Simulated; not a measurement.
# VSe4Cu2Hg, PBE +U with spin-orbit coupling: a self-consistent calculation at fixed positions

Program: an electronic-structure code (development build), plane waves with its own PAW datasets. The cell is a known structure type with other elements put in, at an estimated volume. It was generated, and needn't be a real material.

## Input

Lengths are in Å, energies in eV and positions fractional. Keys for the starting density, mixing and convergence are left out.

```yaml
crystal:
  lattice:
    - [0.0, 5.674427, 0.0]
    - [5.674427, 0.0, 0.0]
    - [2.837213, 2.837213, -5.557751]
  atoms:
    - { symbol: V, position: [0.5, 0.5, 0.0], spin: 2, spin_axis: [0.0, 1.0, 0.0] }
    - { symbol: Se, position: [0.3973, 0.3973, 0.7236] }
    - { symbol: Se, position: [0.6027, 0.1209, 0.2764] }
    - { symbol: Se, position: [0.8791, 0.8791, 0.7236] }
    - { symbol: Se, position: [0.1209, 0.6027, 0.2764] }
    - { symbol: Cu, position: [0.75, 0.25, 0.5], spin: 1, spin_axis: [0.0, 1.0, 0.0] }
    - { symbol: Cu, position: [0.25, 0.75, 0.5], spin: 1, spin_axis: [0.0, 1.0, 0.0] }
    - { symbol: Hg, position: [0.0, 0.0, 0.0] }
kpoints:
  mp_grid: { grid: [4, 4, 3], shift: [0.5, 0.5, 0.5] }
magnetization:
  noncollinear: true
  spin_orbit: true
scf:
  occupations: { method: fermi_dirac }
hamiltonian:
  pseudopotentials: { kind: paw_fr }
  xc: pbe
  hubbard:
    projectors: all-electron-ortho-atomic
    sites: [{ species: V, l: d, u_eff: 6.49 }]
basis:
  ecutwfc: 420
```

## Result

- Free energy: -51892.6719 eV per cell, -6486.5840 eV per atom (its zero depends on the PAW datasets)
- Energy extrapolated to zero smearing: -51892.5841 eV per cell
- Valence electrons: 135
- k-points at the start of the run: 48
- Spin: spinor wavefunctions
- Total spin moment of the cell: about (-1.2, 1.9, 0.2) μB

Electrons near each atom are the smooth valence density's integral over a sphere (radii in Å: V 1.40, Se 1.40, Cu 1.40, Hg 1.40). The spheres may overlap, only waves up to 11 Å⁻¹ are summed, and the values aren't ionic charges. The spin moments are the program's own, under a smooth weight round each atom that overlaps its neighbours', so an atom can show some of a neighbour's spin and they needn't add up to the total.

| Atom | Electrons | Spin moment (x, y, z), μB |
|---|---|---|
| V 1 | 11.97 | -1.21, 1.96, 0.21 |
| Se 2 | 15.19 | 0.03, -0.05, -0.01 |
| Se 3 | 15.19 | 0.02, -0.04, 0.00 |
| Se 4 | 15.19 | 0.03, -0.04, 0.00 |
| Se 5 | 15.19 | 0.02, -0.04, -0.01 |
| Cu 6 | 18.68 | 0.04, -0.07, -0.01 |
| Cu 7 | 18.68 | 0.04, -0.07, -0.01 |
| Hg 8 | 18.66 | 0.00, -0.01, 0.00 |

Eigenvalues of the Hubbard occupation matrices (spin and orbital together):

- V 1 3d: 0.03 0.03 0.06 0.09 0.09 0.14 0.14 0.92 0.98 0.98

Long-wave Fourier components of the smooth valence density, as its integral over the cell times exp(-iG·r), in electrons:

| h k l | d, Å | Re | Im |
|---|---|---|---|
| 0 0 1 | 5.558 | -15.9 | -0.02 |
| 0 1 1 | 5.054 | 3.89 | 0.04 |
| 1 0 1 | 5.054 | 3.89 | 0.04 |
| 0 1 0 | 5.054 | 3.88 | 0.03 |
| 1 0 0 | 5.054 | 3.88 | 0.03 |
| 1 1 1 | 4.012 | -7.26 | -0.06 |
| 1 -1 0 | 4.012 | -7.26 | 0.00 |
| 1 1 0 | 3.253 | 52.1 | 45.0 |
| 1 -1 1 | 3.253 | 52.1 | 45.0 |
| 1 -1 -1 | 3.253 | 52.1 | -45.0 |
| 1 1 2 | 3.253 | 52.0 | -45.1 |
| 0 1 2 | 3.102 | 6.53 | 0.04 |
| 0 1 -1 | 3.102 | 6.46 | 0.00 |
| 1 0 2 | 3.102 | 6.53 | 0.04 |

This state isn't known to be the ground state.
